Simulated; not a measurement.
# NZnLi, a composed functional: a self-consistent calculation at fixed positions

Program: an electronic-structure code (development build), plane waves with its own PAW datasets. The cell matches entry 1528616 of the Crystallography Open Database, at 1.016 times its volume per atom.

## Input

Lengths are in Å, energies in eV and positions fractional. Keys for the starting density, mixing and convergence are left out.

```yaml
crystal:
  lattice:
    - [0.0, 2.451059, 2.451059]
    - [2.451059, 0.0, 2.451059]
    - [2.451059, 2.451059, 0.0]
  atoms:
    - { symbol: "N", position: [0.0, 0.0, 0.0] }
    - { symbol: Zn, position: [0.75, 0.75, 0.75] }
    - { symbol: Li, position: [0.25, 0.25, 0.25] }
kpoints:
  mp_grid: { grid: [6, 6, 6], shift: [0.0, 0.0, 0.0] }
magnetization:
  spin_polarized: false
scf:
  occupations: { method: fermi_dirac }
  lower_state_search: "off"
hamiltonian:
  pseudopotentials: { kind: paw }
  xc: { exchange: r2scan, correlation: pbe }
basis:
  ecutwfc: 500
```

## Result

- Free energy: -3916.3605 eV per cell, -1305.4535 eV per atom (its zero depends on the PAW datasets)
- Energy extrapolated to zero smearing: -3916.3604 eV per cell
- Valence electrons: 20
- k-points at the start of the run: 16
- Spin: not polarised

Electrons near each atom are the smooth valence density's integral over a sphere (radii in Å: N 1.02, Zn 1.40, Li 1.40). The spheres may overlap, only waves up to 11 Å⁻¹ are summed, and the values aren't ionic charges.

| Atom | Electrons |
|---|---|
| N 1 | 4.87 |
| Zn 2 | 11.62 |
| Li 3 | 3.71 |

Long-wave Fourier components of the smooth valence density, as its integral over the cell times exp(-iG·r), in electrons:

| h k l | d, Å | Re | Im |
|---|---|---|---|
| 0 0 1 | 2.830 | 3.35 | 6.35 |
| 0 1 0 | 2.830 | 3.35 | 6.35 |
| 1 0 0 | 2.830 | 3.35 | 6.35 |
| 1 1 1 | 2.830 | 3.35 | -6.35 |
| 0 1 1 | 2.451 | -6.35 | 0.00 |
| 1 0 1 | 2.451 | -6.35 | 0.00 |
| 1 1 0 | 2.451 | -6.35 | 0.00 |
| 0 1 -1 | 1.733 | 8.50 | 0.00 |
| 1 0 -1 | 1.733 | 8.50 | 0.00 |
| 1 1 2 | 1.733 | 8.50 | 0.00 |
| 1 -1 0 | 1.733 | 8.50 | 0.00 |
| 1 2 1 | 1.733 | 8.50 | 0.00 |
| 2 1 1 | 1.733 | 8.50 | 0.00 |
| 1 1 -1 | 1.478 | 0.90 | 3.61 |

This state isn't known to be the ground state.
